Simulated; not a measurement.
# Ir2Sb4, r2SCAN: a self-consistent calculation at fixed positions

Program: an electronic-structure code (development build), plane waves with its own PAW datasets. The cell is a known structure type with other elements put in, at an estimated volume. It was generated, and needn't be a real material.

## Input

Lengths are in Å, energies in eV and positions fractional. Keys for the starting density, mixing and convergence are left out.

```yaml
crystal:
  lattice:
    - [5.24339, 0.0, 0.0]
    - [0.0, 6.391156, 0.0]
    - [0.0, 0.0, 3.520881]
  atoms:
    - { symbol: Ir, position: [0.0, 0.0, 0.0] }
    - { symbol: Ir, position: [0.5, 0.5, 0.5] }
    - { symbol: Sb, position: [0.2189, 0.3593, 0.0] }
    - { symbol: Sb, position: [0.7811, 0.6407, 0.0] }
    - { symbol: Sb, position: [0.7189, 0.1407, 0.5] }
    - { symbol: Sb, position: [0.2811, 0.8593, 0.5] }
kpoints:
  mp_grid: { grid: [4, 3, 5], shift: [0.0, 0.0, 0.0] }
magnetization:
  spin_polarized: false
scf:
  occupations: { method: fermi_dirac }
  lower_state_search: "off"
hamiltonian:
  pseudopotentials: { kind: paw }
  xc: r2scan
basis:
  ecutwfc: 500
```

## Result

- Free energy: -49894.3057 eV per cell, -8315.7176 eV per atom (its zero depends on the PAW datasets)
- Energy extrapolated to zero smearing: -49894.2726 eV per cell
- Valence electrons: 94
- k-points at the start of the run: 18
- Spin: not polarised

Electrons near each atom are the smooth valence density's integral over a sphere (radii in Å: Ir 1.40, Sb 1.40). The spheres may overlap, only waves up to 11 Å⁻¹ are summed, and the values aren't ionic charges.

| Atom | Electrons |
|---|---|
| Ir 1 | 16.70 |
| Ir 2 | 16.70 |
| Sb 3 | 13.48 |
| Sb 4 | 13.48 |
| Sb 5 | 13.48 |
| Sb 6 | 13.48 |

Long-wave Fourier components of the smooth valence density, as the integral over the cell of the density times exp(-iG·r), in electrons:

| h k l | d, Å | Re | Im |
|---|---|---|---|
| 1 1 0 | 4.054 | 19.8 | 0.00 |
| 1 -1 0 | 4.054 | 19.8 | 0.00 |
| 0 2 0 | 3.196 | 14.1 | 0.00 |
| 0 1 1 | 3.084 | -2.42 | 0.00 |
| 0 1 -1 | 3.084 | -2.42 | 0.00 |
| 1 0 1 | 2.923 | 26.4 | 0.00 |
| 1 0 -1 | 2.923 | 26.4 | 0.00 |
| 1 2 0 | 2.729 | 31.3 | 0.00 |
| 1 -2 0 | 2.729 | -31.3 | 0.00 |
| 1 1 1 | 2.658 | -24.2 | 0.00 |
| 1 1 -1 | 2.658 | -24.2 | 0.00 |
| 1 -1 1 | 2.658 | 24.2 | 0.00 |
| 1 -1 -1 | 2.658 | 24.2 | 0.00 |
| 2 0 0 | 2.622 | -11.8 | 0.00 |

This state isn't known to be the ground state.
